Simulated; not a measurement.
# EuS, CAM-B3LYP: a self-consistent calculation at fixed positions

Program: an electronic-structure code (development build), plane waves with its own PAW datasets. The cell is a known structure type with other elements put in, at an estimated volume. It was generated, and needn't be a real material.

## Input

Lengths are in Å, energies in eV and positions fractional. Keys for the starting density, mixing and convergence are left out.

```yaml
crystal:
  lattice:
    - [0.0, 2.963853, 2.963853]
    - [2.963853, 0.0, 2.963853]
    - [2.963853, 2.963853, 0.0]
  atoms:
    - { symbol: Eu, position: [0.5, 0.5, 0.5], spin: 7.0 }
    - { symbol: S, position: [0.0, 0.0, 0.0] }
kpoints:
  mp_grid: { grid: [5, 5, 5], shift: [0, 0, 0] }
magnetization:
  spin_polarized: true
scf:
  occupations: { method: fermi_dirac, width: 0.0109 }
hamiltonian:
  pseudopotentials: { kind: paw }
  xc: cam_b3lyp
basis:
  ecutwfc: 420
```

## Result

- Free energy: -9702.8122 eV per cell, -4851.4061 eV per atom (its zero depends on the PAW datasets)
- Energy extrapolated to zero smearing: -9702.8122 eV per cell
- Valence electrons: 23
- k-points at the start of the run: 10
- Spin: collinear
- Total spin moment of the cell: about 7.0 μB

Electrons near each atom are the smooth valence density's integral over a sphere (radii in Å: Eu 1.40, S 1.32). The spheres may overlap, only waves up to 11 Å⁻¹ are summed, and the values aren't ionic charges. The spin moments are the program's own, from other spheres that don't overlap.

| Atom | Electrons | Spin moment, μB |
|---|---|---|
| Eu 1 | 14.85 | 6.88 |
| S 2 | 5.45 | -0.04 |

Long-wave Fourier components of the smooth valence density, as its integral over the cell times exp(-iG·r), in electrons:

| h k l | d, Å | Re | Im |
|---|---|---|---|
| 0 0 1 | 3.422 | -7.54 | 0.00 |
| 0 1 0 | 3.422 | -7.54 | 0.00 |
| 1 0 0 | 3.422 | -7.54 | 0.00 |
| 1 1 1 | 3.422 | -7.54 | 0.00 |
| 0 1 1 | 2.964 | 12.4 | 0.00 |
| 1 0 1 | 2.964 | 12.4 | 0.00 |
| 1 1 0 | 2.964 | 12.4 | 0.00 |
| 0 1 -1 | 2.096 | 7.51 | 0.00 |
| 1 0 -1 | 2.096 | 7.51 | 0.00 |
| 1 1 2 | 2.096 | 7.51 | 0.00 |
| 1 2 1 | 2.096 | 7.51 | 0.00 |
| 1 -1 0 | 2.096 | 7.51 | 0.00 |
| 2 1 1 | 2.096 | 7.51 | 0.00 |
| 0 1 2 | 1.787 | -4.66 | 0.00 |

This state isn't known to be the ground state.
